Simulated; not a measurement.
# Ba4Na4O12B4, r2SCAN: a self-consistent calculation at fixed positions

Program: an electronic-structure code (development build), plane waves with its own PAW datasets. The cell is strained, with displaced atoms. It was generated, and needn't be a real material.

## Input

Lengths are in Å, energies in eV and positions fractional. Keys for the starting density, mixing and convergence are left out.

```yaml
crystal:
  lattice:
    - [3.80655, 2.760648, 6.068749]
    - [4.748148, -2.768819, 0.005753]
    - [0.934658, 5.533869, -6.068082]
  atoms:
    - { symbol: Ba, position: [0.224091, 0.124308, 0.460031] }
    - { symbol: Ba, position: [0.702774, 0.652475, 0.966002] }
    - { symbol: Ba, position: [0.283492, 0.380458, 0.03183] }
    - { symbol: Ba, position: [0.80282, 0.870863, 0.543498] }
    - { symbol: Na, position: [0.984053, 0.992281, 0.007547] }
    - { symbol: Na, position: [0.509589, 0.51614, 0.504706] }
    - { symbol: Na, position: [0.254402, 0.731179, 0.762765] }
    - { symbol: Na, position: [0.73241, 0.246257, 0.252249] }
    - { symbol: O, position: [0.475967, 0.114047, 0.290722] }
    - { symbol: O, position: [0.993365, 0.606256, 0.808934] }
    - { symbol: O, position: [0.02033, 0.376335, 0.187039] }
    - { symbol: O, position: [0.524291, 0.879617, 0.684375] }
    - { symbol: O, position: [0.041655, 0.146786, 0.754319] }
    - { symbol: O, position: [0.544583, 0.629937, 0.249035] }
    - { symbol: O, position: [0.165694, 0.635807, 0.457255] }
    - { symbol: O, position: [0.679478, 0.146821, 0.959286] }
    - { symbol: O, position: [0.44727, 0.35669, 0.75269] }
    - { symbol: O, position: [0.937494, 0.856944, 0.247313] }
    - { symbol: O, position: [0.340448, 0.833911, 0.045013] }
    - { symbol: O, position: [0.84333, 0.362612, 0.553469] }
    - { symbol: B, position: [0.456255, 0.907958, 0.204961] }
    - { symbol: B, position: [0.941782, 0.378514, 0.709678] }
    - { symbol: B, position: [0.044228, 0.614573, 0.275696] }
    - { symbol: B, position: [0.535789, 0.118464, 0.808623] }
kpoints:
  mp_grid: { grid: [3, 4, 3], shift: [0.5, 0.0, 0.0] }
magnetization:
  spin_polarized: false
scf:
  occupations: { method: fermi_dirac, width: 0.02 }
  lower_state_search: "off"
hamiltonian:
  pseudopotentials: { kind: paw }
  xc: r2scan
basis:
  ecutwfc: 500
```

## Result

- Free energy: -37292.6254 eV per cell, -1553.8594 eV per atom (its zero depends on the PAW datasets)
- Energy extrapolated to zero smearing: -37292.6254 eV per cell
- Valence electrons: 160
- k-points at the start of the run: 19
- Spin: not polarised

Electrons near each atom are the smooth valence density's integral over a sphere (radii in Å: Ba 1.40, Na 1.40, O 0.95, B 1.15). The spheres may overlap, only waves up to 11 Å⁻¹ are summed, and the values aren't ionic charges.

| Atom | Electrons |
|---|---|
| Ba 1 | 7.38 |
| Ba 2 | 7.41 |
| Ba 3 | 7.43 |
| Ba 4 | 7.40 |
| Na 5 | 8.46 |
| Na 6 | 8.43 |
| Na 7 | 8.51 |
| Na 8 | 8.49 |
| O 9 | 6.06 |
| O 10 | 5.88 |
| O 11 | 5.88 |
| O 12 | 5.82 |
| O 13 | 5.87 |
| O 14 | 5.73 |
| O 15 | 5.76 |
| O 16 | 5.85 |
| O 17 | 5.83 |
| O 18 | 5.85 |
| O 19 | 5.88 |
| O 20 | 5.97 |
| B 21 | 5.56 |
| B 22 | 5.67 |
| B 23 | 4.80 |
| B 24 | 4.69 |

Long-wave Fourier components of the smooth valence density, as its integral over the cell times exp(-iG·r), in electrons:

| h k l | d, Å | Re | Im |
|---|---|---|---|
| 0 0 1 | 7.793 | 2.40 | 0.00 |
| 1 0 0 | 7.223 | -0.82 | 0.97 |
| 1 0 -1 | 6.066 | -2.52 | -1.61 |
| 0 1 0 | 5.235 | -1.69 | 1.59 |
| 0 1 -1 | 4.768 | 14.2 | 2.44 |
| 1 0 1 | 4.762 | 11.4 | 1.34 |
| 1 1 -1 | 4.742 | 0.52 | 2.87 |
| 1 1 0 | 4.691 | 11.3 | 2.54 |
| 0 1 1 | 4.018 | 2.67 | -1.98 |
| 0 0 2 | 3.896 | -6.17 | -1.92 |
| 1 -1 0 | 3.896 | -4.66 | 4.25 |
| 1 0 -2 | 3.832 | -1.56 | 0.98 |
| 2 0 -1 | 3.623 | 0.93 | 0.61 |
| 1 1 -2 | 3.617 | 18.5 | -2.46 |

This state isn't known to be the ground state.
